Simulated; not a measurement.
# NaPdZr2Cl11, PBE: a self-consistent calculation at fixed positions

Program: an electronic-structure code (development build), plane waves with its own PAW datasets. The cell is a known structure type with other elements put in, then strained and with its atoms displaced. It was generated, and needn't be a real material.

## Input

Lengths are in Å, energies in eV and positions fractional. Keys for the starting density, mixing and convergence are left out.

```yaml
crystal:
  lattice:
    - [5.683413, 4.226209, 0.019994]
    - [5.663609, -4.199513, 0.035349]
    - [4.240399, 0.025968, -8.448295]
  atoms:
    - { symbol: Na, position: [0.993157, 0.000451, 0.002714] }
    - { symbol: Pd, position: [0.999777, 0.998261, 0.50081] }
    - { symbol: Zr, position: [0.503075, 0.511756, 0.760119] }
    - { symbol: Zr, position: [0.498272, 0.490871, 0.233889] }
    - { symbol: Cl, position: [0.493874, 0.501595, 0.501369] }
    - { symbol: Cl, position: [0.325635, 0.670761, 0.003841] }
    - { symbol: Cl, position: [0.672922, 0.33141, 0.001181] }
    - { symbol: Cl, position: [0.247414, 0.241258, 0.357951] }
    - { symbol: Cl, position: [0.750116, 0.750219, 0.654362] }
    - { symbol: Cl, position: [0.268507, 0.264942, 0.898741] }
    - { symbol: Cl, position: [0.735412, 0.732938, 0.11195] }
    - { symbol: Cl, position: [0.221112, 0.811025, 0.685615] }
    - { symbol: Cl, position: [0.191322, 0.784701, 0.313195] }
    - { symbol: Cl, position: [0.772909, 0.186659, 0.315444] }
    - { symbol: Cl, position: [0.810738, 0.231399, 0.680802] }
kpoints:
  mp_grid: { grid: [3, 3, 2], shift: [0.5, 0.0, 0.0] }
magnetization:
  spin_polarized: false
scf:
  occupations: { method: methfessel_paxton, width: 0.1983 }
  lower_state_search: "off"
hamiltonian:
  pseudopotentials: { kind: paw }
  xc: pbe
basis:
  ecutwfc: 420
```

## Result

- Free energy: -28722.2216 eV per cell, -1914.8148 eV per atom (its zero depends on the PAW datasets)
- Energy extrapolated to zero smearing: -28722.2074 eV per cell
- Valence electrons: 128
- k-points at the start of the run: 10
- Spin: not polarised

Electrons near each atom are the smooth valence density's integral over a sphere (radii in Å: Na 1.40, Pd 1.40, Zr 1.40, Cl 1.28). The spheres may overlap, only waves up to 11 Å⁻¹ are summed, and the values aren't ionic charges.

| Atom | Electrons |
|---|---|
| Na 1 | 8.20 |
| Pd 2 | 16.99 |
| Zr 3 | 9.88 |
| Zr 4 | 9.86 |
| Cl 5 | 6.30 |
| Cl 6 | 6.26 |
| Cl 7 | 6.26 |
| Cl 8 | 6.22 |
| Cl 9 | 6.23 |
| Cl 10 | 6.23 |
| Cl 11 | 6.23 |
| Cl 12 | 6.22 |
| Cl 13 | 6.20 |
| Cl 14 | 6.21 |
| Cl 15 | 6.21 |

Long-wave Fourier components of the smooth valence density, as its integral over the cell times exp(-iG·r), in electrons:

| h k l | d, Å | Re | Im |
|---|---|---|---|
| 0 0 1 | 8.469 | -8.14 | -0.30 |
| 1 0 0 | 6.495 | -1.77 | 0.21 |
| 0 1 0 | 6.479 | -1.48 | 0.32 |
| 1 0 1 | 6.061 | -14.4 | 0.48 |
| 0 1 1 | 6.025 | -15.6 | -0.69 |
| 1 1 1 | 5.589 | -7.20 | 0.20 |
| 1 1 0 | 5.083 | 56.1 | -0.25 |
| 0 1 -1 | 4.565 | -9.07 | 0.86 |
| 1 0 -1 | 4.561 | -9.43 | 0.37 |
| 1 1 2 | 4.336 | 3.74 | -0.45 |
| 0 0 2 | 4.234 | 6.84 | -1.52 |
| 1 -1 0 | 4.213 | 39.2 | -0.41 |
| 1 0 2 | 4.130 | 41.5 | -0.86 |
| 0 1 2 | 4.111 | 40.9 | -0.41 |

This state isn't known to be the ground state.
